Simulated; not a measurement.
# Ru2OsSi2, PBE: a self-consistent calculation at fixed positions

Program: an electronic-structure code (development build), plane waves with its own PAW datasets. The cell is a known structure type with other elements put in, at an estimated volume. It was generated, and needn't be a real material.

## Input

Lengths are in Å, energies in eV and positions fractional. Keys for the starting density, mixing and convergence are left out.

```yaml
crystal:
  lattice:
    - [0.0, 3.959155, 0.0]
    - [3.959155, 0.0, 0.0]
    - [1.979577, 1.979577, -4.769378]
  atoms:
    - { symbol: Ru, position: [0.75, 0.25, 0.5] }
    - { symbol: Ru, position: [0.25, 0.75, 0.5] }
    - { symbol: Os, position: [0.0, 0.0, 0.0] }
    - { symbol: Si, position: [0.375, 0.375, 0.25] }
    - { symbol: Si, position: [0.625, 0.625, 0.75] }
kpoints:
  mp_grid: { grid: [5, 5, 4], shift: [0.0, 0.0, 0.5] }
magnetization:
  spin_polarized: false
scf:
  occupations: { method: fermi_dirac }
  lower_state_search: "off"
hamiltonian:
  pseudopotentials: { kind: paw }
  xc: pbe
basis:
  ecutwfc: 420
```

## Result

- Free energy: -24412.2050 eV per cell, -4882.4410 eV per atom (its zero depends on the PAW datasets)
- Energy extrapolated to zero smearing: -24412.1210 eV per cell
- Valence electrons: 56
- k-points at the start of the run: 30
- Spin: not polarised

Electrons near each atom are the smooth valence density's integral over a sphere (radii in Å: Ru 1.40, Os 1.40, Si 1.40). The spheres may overlap, only waves up to 11 Å⁻¹ are summed, and the values aren't ionic charges.

| Atom | Electrons |
|---|---|
| Ru 1 | 15.63 |
| Ru 2 | 15.63 |
| Os 3 | 14.33 |
| Si 4 | 4.20 |
| Si 5 | 4.20 |

Long-wave Fourier components of the smooth valence density, as its integral over the cell times exp(-iG·r), in electrons:

| h k l | d, Å | Re | Im |
|---|---|---|---|
| 0 0 1 | 4.769 | -13.4 | 0.00 |
| 0 1 0 | 3.657 | 8.36 | 0.00 |
| 0 1 1 | 3.657 | 8.36 | 0.00 |
| 1 0 0 | 3.657 | 8.36 | 0.00 |
| 1 0 1 | 3.657 | 8.36 | 0.00 |
| 1 1 1 | 2.800 | -8.00 | 0.00 |
| 1 -1 0 | 2.800 | -7.99 | 0.00 |
| 0 1 2 | 2.479 | 8.01 | 0.00 |
| 0 1 -1 | 2.479 | 8.01 | 0.00 |
| 1 0 2 | 2.479 | 8.01 | 0.00 |
| 1 0 -1 | 2.479 | 8.01 | 0.00 |
| 1 1 0 | 2.414 | 22.0 | 0.00 |
| 1 1 2 | 2.414 | 22.0 | 0.00 |
| 1 -1 1 | 2.414 | 22.0 | 0.00 |

This state isn't known to be the ground state.
